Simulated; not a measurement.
# Rb4O12N4, r2SCAN: a self-consistent calculation at fixed positions

Program: an electronic-structure code (development build), plane waves with its own PAW datasets. The cell is a crystal's, with a point defect. It was generated, and needn't be a real material.

## Input

Lengths are in Å, energies in eV and positions fractional. Keys for the starting density, mixing and convergence are left out.

```yaml
crystal:
  lattice:
    - [5.778828, 0.05961, -0.060636]
    - [0.054498, 5.301933, -0.018381]
    - [-0.102676, -0.034044, 10.090017]
  atoms:
    - { symbol: Rb, position: [0.001466, 0.49293, 0.299937] }
    - { symbol: Rb, position: [0.011501, 0.487191, 0.798932] }
    - { symbol: Rb, position: [0.5055, 0.996713, 0.194009] }
    - { symbol: Rb, position: [0.489192, 0.987347, 0.711733] }
    - { symbol: O, position: [0.990974, 0.014952, 0.145168] }
    - { symbol: O, position: [0.004597, 0.990761, 0.62806] }
    - { symbol: O, position: [0.493237, 0.48856, 0.387392] }
    - { symbol: O, position: [0.489966, 0.523656, 0.879652] }
    - { symbol: O, position: [0.176508, 0.011161, 0.426073] }
    - { symbol: O, position: [0.196457, 0.978603, 0.93143] }
    - { symbol: O, position: [0.821019, 0.00361, 0.440487] }
    - { symbol: "N", position: [0.828398, 0.998477, 0.939651] }
    - { symbol: O, position: [0.706647, 0.506466, 0.063607] }
    - { symbol: O, position: [0.684406, 0.504376, 0.565891] }
    - { symbol: O, position: [0.316928, 0.483103, 0.06016] }
    - { symbol: O, position: [0.3144, 0.478669, 0.562284] }
    - { symbol: O, position: [0.003828, 0.997658, 0.996552] }
    - { symbol: "N", position: [0.998234, 0.01325, 0.500017] }
    - { symbol: "N", position: [0.503798, 0.500723, 0.00548] }
    - { symbol: "N", position: [0.497786, 0.49726, 0.501953] }
kpoints:
  mp_grid: { grid: [3, 4, 2], shift: [0.0, 0.0, 0.0] }
magnetization:
  spin_polarized: false
scf:
  occupations: { method: fermi_dirac }
  lower_state_search: "off"
hamiltonian:
  pseudopotentials: { kind: paw }
  xc: r2scan
basis:
  ecutwfc: 500
```

## Result

- Free energy: -21455.1299 eV per cell, -1072.7565 eV per atom (its zero depends on the PAW datasets)
- Energy extrapolated to zero smearing: -21455.1297 eV per cell
- Valence electrons: 128
- k-points at the start of the run: 14
- Spin: not polarised

Electrons near each atom are the smooth valence density's integral over a sphere (radii in Å: Rb 1.40, O 0.95, N 1.02). The spheres may overlap, only waves up to 11 Å⁻¹ are summed, and the values aren't ionic charges.

| Atom | Electrons |
|---|---|
| Rb 1 | 7.46 |
| Rb 2 | 7.46 |
| Rb 3 | 7.46 |
| Rb 4 | 7.46 |
| O 5 | 5.54 |
| O 6 | 5.90 |
| O 7 | 6.25 |
| O 8 | 5.95 |
| O 9 | 5.93 |
| O 10 | 5.87 |
| O 11 | 6.17 |
| N 12 | 5.68 |
| O 13 | 5.88 |
| O 14 | 6.03 |
| O 15 | 6.03 |
| O 16 | 6.05 |
| O 17 | 6.51 |
| N 18 | 6.78 |
| N 19 | 6.59 |
| N 20 | 7.23 |

Long-wave Fourier components of the smooth valence density, as the integral over the cell of the density times exp(-iG·r), in electrons:

| h k l | d, Å | Re | Im |
|---|---|---|---|
| 0 0 1 | 10.088 | 0.28 | -0.28 |
| 1 0 0 | 5.777 | 1.72 | -2.29 |
| 0 1 0 | 5.301 | -0.01 | -0.94 |
| 1 0 -1 | 5.058 | -2.15 | 0.66 |
| 0 0 2 | 5.044 | 24.3 | -0.12 |
| 1 0 1 | 4.969 | 1.65 | -2.09 |
| 0 1 -1 | 4.705 | 2.55 | 2.91 |
| 0 1 1 | 4.680 | -1.52 | 1.15 |
| 1 1 0 | 3.946 | 27.7 | -2.24 |
| 1 -1 0 | 3.867 | 29.7 | 0.88 |
| 1 0 -2 | 3.839 | -4.37 | -3.64 |
| 1 0 2 | 3.761 | 1.87 | 4.08 |
| 1 1 -1 | 3.699 | -1.65 | -1.74 |
| 0 1 -2 | 3.666 | -2.16 | 2.62 |

This state isn't known to be the ground state.
